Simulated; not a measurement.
# Sb8F24, r2SCAN: a self-consistent calculation at fixed positions

Program: an electronic-structure code (development build), plane waves with its own PAW datasets. The cell is a slab in vacuum. It was generated, and needn't be a real material.

## Input

Lengths are in Å, energies in eV and positions fractional. Keys for the starting density, mixing and convergence are left out.

```yaml
crystal:
  lattice:
    - [4.4585, 0.0, 0.0]
    - [-1.766557, 4.108037, 0.0]
    - [0.0, 0.0, 44.8229462]
  atoms:
    - { symbol: Sb, position: [0.2313, 0.745653, 0.27611456] }
    - { symbol: Sb, position: [0.301224, 0.832234, 0.43208658] }
    - { symbol: Sb, position: [0.214099, 0.789182, 0.59672845] }
    - { symbol: Sb, position: [0.297716, 0.804803, 0.75405749] }
    - { symbol: Sb, position: [0.742699, 0.199348, 0.19134898] }
    - { symbol: Sb, position: [0.783504, 0.209347, 0.35812986] }
    - { symbol: Sb, position: [0.801277, 0.222891, 0.51180595] }
    - { symbol: Sb, position: [0.780282, 0.199408, 0.67162922] }
    - { symbol: F, position: [0.635559, 0.667269, 0.27285647] }
    - { symbol: F, position: [0.624871, 0.734174, 0.43501705] }
    - { symbol: F, position: [0.670817, 0.757489, 0.59747852] }
    - { symbol: F, position: [0.691915, 0.729815, 0.75971583] }
    - { symbol: F, position: [0.760956, 0.631491, 0.18963501] }
    - { symbol: F, position: [0.653664, 0.558144, 0.35020578] }
    - { symbol: F, position: [0.741985, 0.601392, 0.52123537] }
    - { symbol: F, position: [0.782474, 0.645826, 0.6765918] }
    - { symbol: F, position: [0.011055, 0.432034, 0.30376998] }
    - { symbol: F, position: [0.063226, 0.468356, 0.46373551] }
    - { symbol: F, position: [0.064102, 0.495475, 0.62451577] }
    - { symbol: F, position: [0.099997, 0.46632, 0.79064917] }
    - { symbol: F, position: [0.039151, 0.472063, 0.2465305] }
    - { symbol: F, position: [0.055887, 0.424418, 0.40843415] }
    - { symbol: F, position: [0.123439, 0.50242, 0.57060249] }
    - { symbol: F, position: [0.08861, 0.464392, 0.72678574] }
    - { symbol: F, position: [0.489195, 0.03129, 0.32016046] }
    - { symbol: F, position: [0.485439, 0.053424, 0.48393068] }
    - { symbol: F, position: [0.47665, 0.024311, 0.6499339] }
    - { symbol: F, position: [0.472793, 0.005184, 0.81036499] }
    - { symbol: F, position: [0.455289, 0.060729, 0.22317811] }
    - { symbol: F, position: [0.406798, 0.014581, 0.38416701] }
    - { symbol: F, position: [0.4839, 0.050017, 0.54607153] }
    - { symbol: F, position: [0.473732, 0.082999, 0.7055827] }
kpoints:
  mp_grid: { grid: [5, 5, 1], shift: [0.0, 0.0, 0.0] }
magnetization:
  spin_polarized: false
scf:
  occupations: { method: fermi_dirac }
  lower_state_search: "off"
hamiltonian:
  pseudopotentials: { kind: paw }
  xc: r2scan
efield:
  axis: 3
  dipole_correction: true
basis:
  ecutwfc: 500
```

## Result

- Free energy: -71421.4422 eV per cell, -2231.9201 eV per atom (its zero depends on the PAW datasets)
- Energy extrapolated to zero smearing: -71421.2686 eV per cell
- Valence electrons: 288
- k-points at the start of the run: 13
- Spin: not polarised

Electrons near each atom are the smooth valence density's integral over a sphere (radii in Å: Sb 1.40, F 0.96). The spheres may overlap, only waves up to 11 Å⁻¹ are summed, and the values aren't ionic charges.

| Atom | Electrons |
|---|---|
| Sb 1 | 13.84 |
| Sb 2 | 13.86 |
| Sb 3 | 14.47 |
| Sb 4 | 13.14 |
| Sb 5 | 13.36 |
| Sb 6 | 13.18 |
| Sb 7 | 13.60 |
| Sb 8 | 14.36 |
| F 9 | 6.76 |
| F 10 | 6.94 |
| F 11 | 6.74 |
| F 12 | 6.74 |
| F 13 | 6.77 |
| F 14 | 6.76 |
| F 15 | 6.79 |
| F 16 | 6.75 |
| F 17 | 6.82 |
| F 18 | 6.73 |
| F 19 | 6.90 |
| F 20 | 6.56 |
| F 21 | 6.85 |
| F 22 | 6.75 |
| F 23 | 6.95 |
| F 24 | 6.77 |
| F 25 | 6.72 |
| F 26 | 6.84 |
| F 27 | 7.04 |
| F 28 | 6.38 |
| F 29 | 6.78 |
| F 30 | 6.79 |
| F 31 | 6.73 |
| F 32 | 6.75 |

Long-wave Fourier components of the smooth valence density, as the integral over the cell of the density times exp(-iG·r), in electrons:

| h k l | d, Å | Re | Im |
|---|---|---|---|
| 0 0 1 | 44.823 | -128 | -7.46 |
| 0 0 2 | 22.412 | -55.0 | -6.78 |
| 0 0 3 | 14.941 | 11.4 | 2.03 |
| 0 0 4 | 11.206 | 28.1 | 9.17 |
| 0 0 5 | 8.965 | 18.7 | 1.90 |
| 0 0 6 | 7.471 | -7.62 | 1.73 |
| 0 0 7 | 6.403 | -12.9 | -11.0 |
| 0 0 8 | 5.603 | -10.1 | -9.90 |
| 0 0 9 | 4.980 | 0.58 | 10.7 |
| 0 0 10 | 4.482 | 11.5 | 17.3 |
| 0 1 0 | 4.108 | -0.53 | 15.2 |
| 1 0 0 | 4.096 | -14.8 | 13.9 |
| 0 1 1 | 4.091 | -12.8 | 0.04 |
| 0 1 -1 | 4.091 | 11.7 | -13.3 |

This state isn't known to be the ground state.
